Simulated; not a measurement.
# Na2Mn2Cl6, PBE: a self-consistent calculation at fixed positions

Program: an electronic-structure code (development build), plane waves with its own PAW datasets. The cell is a slab in vacuum. It was generated, and needn't be a real material.

## Input

Lengths are in Å, energies in eV and positions fractional. Keys for the starting density, mixing and convergence are left out.

```yaml
crystal:
  lattice:
    - [7.44037, 0.0, 0.0]
    - [3.000031, -5.917967, 0.0]
    - [0.0, 0.0, 17.181463]
  atoms:
    - { symbol: Na, position: [0.325865, 0.723309, 0.091098] }
    - { symbol: Na, position: [0.556608, 0.139873, 0.028967] }
    - { symbol: Mn, position: [0.881013, 0.46409, 0.169589] }
    - { symbol: Mn, position: [0.688383, 0.078093, 0.319816] }
    - { symbol: Cl, position: [0.023985, 0.663642, 0.231754] }
    - { symbol: Cl, position: [0.175418, 0.188679, 0.093469] }
    - { symbol: Cl, position: [0.95705, 0.202616, 0.303594] }
    - { symbol: Cl, position: [0.513211, 0.822504, 0.255141] }
    - { symbol: Cl, position: [0.691611, 0.689047, 0.046891] }
    - { symbol: Cl, position: [0.609483, 0.269002, 0.164242] }
kpoints:
  mp_grid: { grid: [3, 3, 1], shift: [0.0, 0.0, 0.0] }
magnetization:
  spin_polarized: false
scf:
  occupations: { method: methfessel_paxton, width: 0.0166 }
  lower_state_search: "off"
hamiltonian:
  pseudopotentials: { kind: paw }
  xc: pbe
basis:
  ecutwfc: 420
```

## Result

- Free energy: -17249.6010 eV per cell, -1724.9601 eV per atom (its zero depends on the PAW datasets)
- Energy extrapolated to zero smearing: -17249.6006 eV per cell
- Valence electrons: 90
- k-points at the start of the run: 5
- Spin: not polarised

Electrons near each atom are the smooth valence density's integral over a sphere (radii in Å: Na 1.40, Mn 1.40, Cl 1.28). The spheres may overlap, only waves up to 11 Å⁻¹ are summed, and the values aren't ionic charges.

| Atom | Electrons |
|---|---|
| Na 1 | 8.15 |
| Na 2 | 8.21 |
| Mn 3 | 13.89 |
| Mn 4 | 13.66 |
| Cl 5 | 6.14 |
| Cl 6 | 6.18 |
| Cl 7 | 6.10 |
| Cl 8 | 6.09 |
| Cl 9 | 6.19 |
| Cl 10 | 6.15 |

Long-wave Fourier components of the smooth valence density, as its integral over the cell times exp(-iG·r), in electrons:

| h k l | d, Å | Re | Im |
|---|---|---|---|
| 0 0 1 | 17.181 | 31.1 | -64.8 |
| 0 0 2 | 8.591 | -18.4 | -24.4 |
| 1 0 0 | 6.636 | -4.70 | 22.8 |
| 1 0 1 | 6.191 | 12.0 | -4.56 |
| 1 0 -1 | 6.191 | -25.6 | 1.14 |
| 1 1 0 | 5.951 | -7.47 | -2.24 |
| 0 1 0 | 5.918 | 3.07 | -8.53 |
| 0 0 3 | 5.727 | 5.43 | -4.07 |
| 1 1 1 | 5.624 | -9.10 | -4.89 |
| 1 1 -1 | 5.624 | -4.79 | -12.2 |
| 0 1 1 | 5.595 | -15.2 | 0.97 |
| 0 1 -1 | 5.595 | -2.29 | 2.40 |
| 1 0 2 | 5.252 | -19.5 | -13.9 |
| 1 0 -2 | 5.252 | -6.02 | -11.3 |

This state isn't known to be the ground state.
